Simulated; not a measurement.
# O6Rb2C4B2, a composed functional: a self-consistent calculation at fixed positions

Program: an electronic-structure code (development build), plane waves with its own PAW datasets. The cell is a known structure type with other elements put in, at an estimated volume, with no exact symmetry. It was generated, and needn't be a real material.

## Input

Lengths are in Å, energies in eV and positions fractional. Keys for the starting density, mixing and convergence are left out.

```yaml
crystal:
  lattice:
    - [5.44375701, -0.16682848, -0.02206468]
    - [-0.15450555, 5.01549801, 0.00633637]
    - [-0.01996385, 0.00618987, 4.79789786]
  atoms:
    - { symbol: O, position: [0.256584, 0.963941, 0.64858] }
    - { symbol: O, position: [0.257908, 0.525044, 0.657476] }
    - { symbol: O, position: [0.742266, 0.044226, 0.351192] }
    - { symbol: O, position: [0.746154, 0.448877, 0.338097] }
    - { symbol: Rb, position: [0.742963, 0.755809, 0.888624] }
    - { symbol: Rb, position: [0.247946, 0.249696, 0.107257] }
    - { symbol: O, position: [0.250993, 0.747089, 0.034437] }
    - { symbol: O, position: [0.753045, 0.24872, 0.960766] }
    - { symbol: C, position: [0.48032, 0.751772, 0.359376] }
    - { symbol: C, position: [0.028899, 0.754343, 0.363866] }
    - { symbol: C, position: [0.978461, 0.256538, 0.641539] }
    - { symbol: C, position: [0.524497, 0.256591, 0.633314] }
    - { symbol: B, position: [0.260736, 0.751073, 0.78996] }
    - { symbol: B, position: [0.742363, 0.245202, 0.215573] }
kpoints:
  mp_grid: { grid: [4, 4, 4], shift: [0.5, 0.5, 0.0] }
magnetization:
  spin_polarized: false
scf:
  occupations: { method: fermi_dirac }
  lower_state_search: "off"
hamiltonian:
  pseudopotentials: { kind: paw }
  xc: { exchange: slater, correlation: lyp }
basis:
  ecutwfc: 420
```

## Result

- Free energy: -10758.2497 eV per cell, -768.4464 eV per atom (its zero depends on the PAW datasets)
- Energy extrapolated to zero smearing: -10758.1066 eV per cell
- Valence electrons: 76
- k-points at the start of the run: 32
- Spin: not polarised

Electrons near each atom are the smooth valence density's integral over a sphere (radii in Å: O 0.95, Rb 1.40, C 1.06, B 1.15). The spheres may overlap, only waves up to 11 Å⁻¹ are summed, and the values aren't ionic charges.

| Atom | Electrons |
|---|---|
| O 1 | 5.84 |
| O 2 | 5.81 |
| O 3 | 5.93 |
| O 4 | 5.95 |
| Rb 5 | 7.67 |
| Rb 6 | 7.68 |
| O 7 | 6.03 |
| O 8 | 5.96 |
| C 9 | 3.09 |
| C 10 | 3.06 |
| C 11 | 3.09 |
| C 12 | 3.10 |
| B 13 | 7.38 |
| B 14 | 8.12 |

Long-wave Fourier components of the smooth valence density, as its integral over the cell times exp(-iG·r), in electrons:

| h k l | d, Å | Re | Im |
|---|---|---|---|
| 1 0 0 | 5.436 | -1.30 | -0.01 |
| 0 1 0 | 5.008 | 0.12 | -1.12 |
| 0 0 1 | 4.798 | 1.25 | 0.12 |
| 1 -1 0 | 3.801 | -8.97 | 0.90 |
| 1 0 -1 | 3.612 | -8.91 | 0.05 |
| 1 0 1 | 3.583 | 9.66 | -0.17 |
| 1 1 0 | 3.576 | 8.94 | -0.06 |
| 0 1 1 | 3.468 | -3.73 | 0.40 |
| 0 1 -1 | 3.461 | 3.06 | 0.69 |
| 1 -1 -1 | 2.990 | 1.19 | -0.34 |
| 1 -1 1 | 2.969 | -0.42 | 1.38 |
| 1 1 -1 | 2.872 | -0.18 | 0.39 |
| 1 1 1 | 2.862 | -0.09 | -0.98 |
| 2 0 0 | 2.718 | -27.0 | -0.27 |

This state isn't known to be the ground state.
